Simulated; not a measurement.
# Ca3Li2TbPb3, PBE: a self-consistent calculation at fixed positions

Program: an electronic-structure code (development build), plane waves with its own PAW datasets. The cell is a crystal's, with a point defect. It was generated, and needn't be a real material.

## Input

Lengths are in Å, energies in eV and positions fractional. Keys for the starting density, mixing and convergence are left out.

```yaml
crystal:
  lattice:
    - [2.532069, 4.333007, 0.010004]
    - [-2.473837, 4.299386, 0.036185]
    - [-0.058326, 0.05941, 11.158156]
  atoms:
    - { symbol: Ca, position: [0.012732, 0.986109, 0.317266] }
    - { symbol: Ca, position: [0.024142, 0.001892, 0.67175] }
    - { symbol: Ca, position: [0.040621, 0.025783, 0.99432] }
    - { symbol: Li, position: [0.694784, 0.640229, 0.20844] }
    - { symbol: Li, position: [0.684486, 0.645251, 0.790723] }
    - { symbol: Tb, position: [0.393225, 0.293505, 0.502486] }
    - { symbol: Pb, position: [0.353508, 0.353796, 0.146932] }
    - { symbol: Pb, position: [0.271987, 0.389673, 0.848336] }
    - { symbol: Pb, position: [0.704873, 0.67539, 0.481963] }
kpoints:
  mp_grid: { grid: [4, 4, 2], shift: [0.0, 0.5, 0.0] }
magnetization:
  spin_polarized: false
scf:
  occupations: { method: fermi_dirac }
  lower_state_search: "off"
hamiltonian:
  pseudopotentials: { kind: paw }
  xc: pbe
basis:
  ecutwfc: 420
```

## Result

- Free energy: -51520.9265 eV per cell, -5724.5474 eV per atom (its zero depends on the PAW datasets)
- Energy extrapolated to zero smearing: -51520.4695 eV per cell
- Valence electrons: 97
- k-points at the start of the run: 16
- Spin: not polarised

Electrons near each atom are the smooth valence density's integral over a sphere (radii in Å: Ca 1.40, Li 1.40, Tb 1.40, Pb 1.40). The spheres may overlap, only waves up to 11 Å⁻¹ are summed, and the values aren't ionic charges.

| Atom | Electrons |
|---|---|
| Ca 1 | 8.46 |
| Ca 2 | 8.45 |
| Ca 3 | 8.43 |
| Li 4 | 2.66 |
| Li 5 | 2.66 |
| Tb 6 | 17.04 |
| Pb 7 | 12.13 |
| Pb 8 | 12.16 |
| Pb 9 | 12.35 |

Long-wave Fourier components of the smooth valence density, as its integral over the cell times exp(-iG·r), in electrons:

| h k l | d, Å | Re | Im |
|---|---|---|---|
| 0 0 1 | 11.157 | -13.1 | -0.94 |
| 0 0 2 | 5.579 | 14.2 | 1.76 |
| 1 0 0 | 4.356 | -2.27 | -16.8 |
| 1 1 0 | 4.316 | -2.53 | 16.9 |
| 0 1 0 | 4.305 | -3.83 | -16.5 |
| 1 0 -1 | 4.063 | 6.18 | -14.5 |
| 1 0 1 | 4.052 | 13.0 | -7.28 |
| 1 1 1 | 4.040 | 8.62 | -0.55 |
| 0 1 1 | 4.036 | 0.97 | -4.67 |
| 1 1 -1 | 4.011 | 6.68 | 2.26 |
| 0 1 -1 | 3.997 | -0.43 | -2.91 |
| 0 0 3 | 3.719 | -23.4 | -1.25 |
| 1 0 -2 | 3.439 | -9.88 | -2.72 |
| 0 1 2 | 3.432 | -6.70 | -7.24 |

This state isn't known to be the ground state.
